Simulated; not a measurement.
# Cu4Rh8S16C, r2SCAN +U: a self-consistent calculation at fixed positions

Program: an electronic-structure code (development build), plane waves with its own PAW datasets. The cell is a crystal's, with a point defect. It was generated, and needn't be a real material.

## Input

Lengths are in Å, energies in eV and positions fractional. Keys for the starting density, mixing and convergence are left out.

```yaml
crystal:
  lattice:
    - [-5.05453, -0.129929, 4.893793]
    - [5.09085, -0.225758, 4.930113]
    - [-0.095828, 10.261211, -0.355687]
  atoms:
    - { symbol: Cu, position: [0.997721, 0.000584, 0.001441], spin: 1.0 }
    - { symbol: Cu, position: [0.504652, 0.497053, 0.502408], spin: 1.0 }
    - { symbol: Cu, position: [0.99574, 0.50499, 0.250713], spin: 1.0 }
    - { symbol: Cu, position: [0.499447, 0.998947, 0.749988], spin: 1.0 }
    - { symbol: Rh, position: [0.993612, 0.246942, 0.627503], spin: 1.0 }
    - { symbol: Rh, position: [0.503101, 0.756386, 0.123265], spin: 1.0 }
    - { symbol: Rh, position: [0.252281, 0.502152, 0.875944], spin: 1.0 }
    - { symbol: Rh, position: [0.752868, 0.996058, 0.377171], spin: 1.0 }
    - { symbol: Rh, position: [0.249433, 0.002576, 0.373946], spin: 1.0 }
    - { symbol: Rh, position: [0.746817, 0.501064, 0.875606], spin: 1.0 }
    - { symbol: Rh, position: [0.004514, 0.750653, 0.621913], spin: 1.0 }
    - { symbol: Rh, position: [0.500042, 0.250855, 0.124747], spin: 1.0 }
    - { symbol: S, position: [0.99654, 0.766791, 0.384831] }
    - { symbol: S, position: [0.503425, 0.267181, 0.885025] }
    - { symbol: S, position: [0.267099, 0.999166, 0.132492] }
    - { symbol: S, position: [0.764943, 0.501773, 0.636343] }
    - { symbol: S, position: [0.265805, 0.501342, 0.119352] }
    - { symbol: S, position: [0.764869, 0.001296, 0.617081] }
    - { symbol: S, position: [0.000936, 0.265651, 0.86603] }
    - { symbol: S, position: [0.501409, 0.767143, 0.368482] }
    - { symbol: S, position: [0.228919, 0.997895, 0.612464] }
    - { symbol: S, position: [0.735791, 0.500021, 0.118236] }
    - { symbol: S, position: [0.998859, 0.730029, 0.867348] }
    - { symbol: S, position: [0.503267, 0.232426, 0.367284] }
    - { symbol: S, position: [0.998181, 0.238179, 0.385535] }
    - { symbol: S, position: [0.501136, 0.733942, 0.887371] }
    - { symbol: S, position: [0.229977, 0.497328, 0.633851] }
    - { symbol: S, position: [0.734657, 0.001602, 0.133562] }
    - { symbol: C, position: [0.288653, 0.102942, 0.954939] }
kpoints:
  mp_grid: { grid: [3, 3, 2], shift: [0.5, 0.0, 0.0] }
magnetization:
  spin_polarized: true
scf:
  occupations: { method: fermi_dirac }
hamiltonian:
  pseudopotentials: { kind: paw }
  xc: r2scan
  hubbard:
    projectors: all-electron-ortho-atomic
    sites: [{ species: Cu, l: d, u_eff: 4.38 }]
basis:
  ecutwfc: 500
```

## Result

- Free energy: -92598.6884 eV per cell, -3193.0582 eV per atom (its zero depends on the PAW datasets)
- Energy extrapolated to zero smearing: -92598.4861 eV per cell
- Valence electrons: 312
- k-points at the start of the run: 10
- Spin: collinear, with every site's spin moment under 0.01 μB

Electrons near each atom are the smooth valence density's integral over a sphere (radii in Å: Cu 1.40, Rh 1.40, S 1.32, C 1.06). The spheres may overlap, only waves up to 11 Å⁻¹ are summed, and the values aren't ionic charges.

| Atom | Electrons |
|---|---|
| Cu 1 | 18.77 |
| Cu 2 | 18.67 |
| Cu 3 | 18.73 |
| Cu 4 | 18.63 |
| Rh 5 | 16.36 |
| Rh 6 | 16.35 |
| Rh 7 | 16.34 |
| Rh 8 | 16.36 |
| Rh 9 | 16.31 |
| Rh 10 | 16.36 |
| Rh 11 | 16.31 |
| Rh 12 | 16.34 |
| S 13 | 5.43 |
| S 14 | 5.52 |
| S 15 | 5.53 |
| S 16 | 5.40 |
| S 17 | 5.36 |
| S 18 | 5.39 |
| S 19 | 5.36 |
| S 20 | 5.35 |
| S 21 | 5.40 |
| S 22 | 5.38 |
| S 23 | 5.38 |
| S 24 | 5.38 |
| S 25 | 5.35 |
| S 26 | 5.40 |
| S 27 | 5.36 |
| S 28 | 5.40 |
| C 29 | 3.34 |

Long-wave Fourier components of the smooth valence density, as its integral over the cell times exp(-iG·r), in electrons:

| h k l | d, Å | Re | Im |
|---|---|---|---|
| 0 0 1 | 10.240 | 3.50 | 1.13 |
| 0 1 0 | 7.072 | 3.47 | -1.34 |
| 1 0 0 | 7.028 | -0.74 | -1.17 |
| 0 1 -1 | 6.001 | -9.99 | 9.19 |
| 1 0 -1 | 5.900 | -14.1 | -13.4 |
| 1 0 1 | 5.695 | -11.3 | 6.26 |
| 0 1 1 | 5.653 | -7.18 | -12.1 |
| 0 0 2 | 5.120 | 4.07 | 1.06 |
| 1 -1 0 | 5.072 | 1.29 | -4.19 |
| 1 1 0 | 4.903 | -1.76 | -2.00 |
| 1 -1 1 | 4.579 | 0.29 | -1.30 |
| 1 1 -1 | 4.549 | -4.03 | -3.49 |
| 1 -1 -1 | 4.512 | 1.81 | -1.22 |
| 1 1 1 | 4.305 | -1.70 | -0.61 |

This state isn't known to be the ground state.
